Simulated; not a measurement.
# GeAg2S3Ba, r2SCAN: a self-consistent calculation at fixed positions

Program: an electronic-structure code (development build), plane waves with its own PAW datasets. The cell is a crystal's, with a point defect. It was generated, and needn't be a real material.

## Input

Lengths are in Å, energies in eV and positions fractional. Keys for the starting density, mixing and convergence are left out.

```yaml
crystal:
  lattice:
    - [-3.346651, 3.372934, 3.97066]
    - [3.300416, -3.377281, 3.934985]
    - [3.366364, 3.396994, -3.974363]
  atoms:
    - { symbol: Ge, position: [0.52457, 0.53704, 0.066294] }
    - { symbol: Ag, position: [0.733836, 0.22351, 0.516506] }
    - { symbol: Ag, position: [0.31537, 0.74669, 0.511655] }
    - { symbol: S, position: [0.462504, 0.881789, 0.044614] }
    - { symbol: S, position: [0.203862, 0.189927, 0.661946] }
    - { symbol: S, position: [0.818265, 0.430504, 0.9466] }
    - { symbol: Ba, position: [0.036065, 0.018517, 0.015319] }
kpoints:
  mp_grid: { grid: [4, 4, 4], shift: [0.0, 0.5, 0.0] }
magnetization:
  spin_polarized: false
scf:
  occupations: { method: fermi_dirac, width: 0.0144 }
  lower_state_search: "off"
hamiltonian:
  pseudopotentials: { kind: paw }
  xc: r2scan
basis:
  ecutwfc: 500
```

## Result

- Free energy: -28197.0329 eV per cell, -4028.1476 eV per atom (its zero depends on the PAW datasets)
- Energy extrapolated to zero smearing: -28197.0329 eV per cell
- Valence electrons: 80
- k-points at the start of the run: 32
- Spin: not polarised

Electrons near each atom are the smooth valence density's integral over a sphere (radii in Å: Ge 1.40, Ag 1.40, S 1.32, Ba 1.40). The spheres may overlap, only waves up to 11 Å⁻¹ are summed, and the values aren't ionic charges.

| Atom | Electrons |
|---|---|
| Ge 1 | 13.11 |
| Ag 2 | 18.27 |
| Ag 3 | 17.82 |
| S 4 | 5.49 |
| S 5 | 5.42 |
| S 6 | 5.50 |
| Ba 7 | 7.34 |

Long-wave Fourier components of the smooth valence density, as its integral over the cell times exp(-iG·r), in electrons:

| h k l | d, Å | Re | Im |
|---|---|---|---|
| 0 1 -1 | 5.145 | -14.9 | 1.37 |
| 1 0 0 | 5.139 | -14.9 | 0.30 |
| 1 0 -1 | 5.126 | -1.67 | -2.32 |
| 0 1 0 | 5.067 | -1.98 | -0.91 |
| 0 0 1 | 4.764 | -8.85 | 1.42 |
| 1 -1 0 | 4.736 | -15.4 | 6.79 |
| 1 1 -1 | 3.953 | -14.8 | -5.00 |
| 1 -1 1 | 3.385 | 33.7 | -10.9 |
| 1 -1 -1 | 3.333 | 31.3 | -2.32 |
| 1 1 -2 | 3.056 | 36.6 | 0.55 |
| 2 0 -1 | 3.046 | 35.3 | 2.19 |
| 1 1 0 | 3.028 | 32.8 | -13.0 |
| 0 2 -1 | 3.023 | 38.4 | 12.6 |
| 0 1 -2 | 2.831 | -2.14 | 0.26 |

This state isn't known to be the ground state.
